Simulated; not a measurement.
# Sc2Bi2, PBE: a self-consistent calculation at fixed positions

Program: an electronic-structure code (development build), plane waves with its own PAW datasets. The cell is a known structure type with other elements put in, then strained and with its atoms displaced. It was generated, and needn't be a real material.

## Input

Lengths are in Å, energies in eV and positions fractional. Keys for the starting density, mixing and convergence are left out.

```yaml
crystal:
  lattice:
    - [4.33947, 0.00895, 0.014819]
    - [-2.161984, 3.738098, -0.010681]
    - [0.021091, -0.005376, 6.158082]
  atoms:
    - { symbol: Sc, position: [0.983682, 0.993724, 0.993657] }
    - { symbol: Sc, position: [0.991583, 0.001145, 0.496004] }
    - { symbol: Bi, position: [0.335738, 0.66993, 0.252741] }
    - { symbol: Bi, position: [0.650467, 0.33027, 0.745695] }
kpoints:
  mp_grid: { grid: [5, 5, 3], shift: [0.5, 0.5, 0.0] }
magnetization:
  spin_polarized: false
scf:
  occupations: { method: gaussian, width: 0.1988 }
  lower_state_search: "off"
hamiltonian:
  pseudopotentials: { kind: paw }
  xc: pbe
basis:
  ecutwfc: 420
```

## Result

- Free energy: -29066.8308 eV per cell, -7266.7077 eV per atom (its zero depends on the PAW datasets)
- Energy extrapolated to zero smearing: -29066.8204 eV per cell
- Valence electrons: 52
- k-points at the start of the run: 38
- Spin: not polarised

Electrons near each atom are the smooth valence density's integral over a sphere (radii in Å: Sc 1.40, Bi 1.40). The spheres may overlap, only waves up to 11 Å⁻¹ are summed, and the values aren't ionic charges.

| Atom | Electrons |
|---|---|
| Sc 1 | 9.62 |
| Sc 2 | 9.65 |
| Bi 3 | 13.12 |
| Bi 4 | 13.13 |

Long-wave Fourier components of the smooth valence density, as its integral over the cell times exp(-iG·r), in electrons:

| h k l | d, Å | Re | Im |
|---|---|---|---|
| 0 0 1 | 6.158 | -0.57 | 0.13 |
| 1 0 0 | 3.761 | 4.14 | 0.70 |
| 1 -1 0 | 3.747 | 5.79 | 0.52 |
| 0 1 0 | 3.743 | 5.47 | 0.25 |
| 1 0 1 | 3.217 | -14.1 | -0.24 |
| 1 -1 1 | 3.211 | 15.2 | 0.86 |
| 1 0 -1 | 3.203 | 14.3 | 0.79 |
| 0 1 -1 | 3.201 | -14.7 | 0.29 |
| 0 1 1 | 3.196 | 15.0 | 0.47 |
| 1 -1 -1 | 3.192 | -14.8 | -0.66 |
| 0 0 2 | 3.079 | -3.61 | 0.67 |
| 1 0 2 | 2.388 | 16.8 | 1.80 |
| 1 -1 2 | 2.387 | 15.0 | 1.54 |
| 0 1 -2 | 2.380 | 16.1 | -0.55 |

This state isn't known to be the ground state.
